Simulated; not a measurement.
# CoW, PBE: a self-consistent calculation at fixed positions

Program: an electronic-structure code (development build), plane waves with its own PAW datasets. The cell is a known structure type with other elements put in, then strained and with its atoms displaced. It was generated, and needn't be a real material.

## Input

Lengths are in Å, energies in eV and positions fractional. Keys for the starting density, mixing and convergence are left out.

```yaml
crystal:
  lattice:
    - [-0.005838, 2.318903, 2.313993]
    - [2.316615, -0.003653, 2.311809]
    - [2.309891, 2.309995, 0.003071]
  atoms:
    - { symbol: Co, position: [0.002737, 0.004481, 0.993827] }
    - { symbol: W, position: [0.487861, 0.485081, 0.523397] }
kpoints:
  mp_grid: { grid: [7, 7, 7], shift: [0.5, 0.5, 0.5] }
magnetization:
  spin_polarized: false
scf:
  occupations: { method: fermi_dirac, width: 0.0513 }
  lower_state_search: "off"
hamiltonian:
  pseudopotentials: { kind: paw }
  xc: pbe
basis:
  ecutwfc: 420
```

## Result

- Free energy: -15508.6677 eV per cell, -7754.3339 eV per atom (its zero depends on the PAW datasets)
- Energy extrapolated to zero smearing: -15508.6567 eV per cell
- Valence electrons: 31
- k-points at the start of the run: 172
- Spin: not polarised

Electrons near each atom are the smooth valence density's integral over a sphere (radii in Å: Co 1.39, W 1.40). The spheres may overlap, only waves up to 11 Å⁻¹ are summed, and the values aren't ionic charges.

| Atom | Electrons |
|---|---|
| Co 1 | 18.09 |
| W 2 | 12.93 |

Long-wave Fourier components of the smooth valence density, as its integral over the cell times exp(-iG·r), in electrons:

| h k l | d, Å | Re | Im |
|---|---|---|---|
| 1 0 0 | 2.679 | 5.53 | -0.70 |
| 0 1 0 | 2.676 | 5.55 | -0.95 |
| 1 1 1 | 2.670 | 5.52 | -0.23 |
| 0 0 1 | 2.666 | 5.59 | 1.41 |
| 1 0 1 | 2.316 | 15.8 | -0.12 |
| 0 1 1 | 2.316 | 15.8 | -0.15 |
| 1 1 0 | 2.311 | 15.7 | 0.35 |
| 1 -1 0 | 1.642 | 10.3 | 0.04 |
| 2 1 1 | 1.638 | 10.2 | 0.05 |
| 1 2 1 | 1.636 | 10.2 | 0.00 |
| 1 0 -1 | 1.636 | 10.1 | 0.09 |
| 0 1 -1 | 1.634 | 10.1 | 0.04 |
| 1 1 2 | 1.633 | 10.2 | -0.04 |
| 2 0 1 | 1.399 | 4.99 | 0.00 |

This state isn't known to be the ground state.
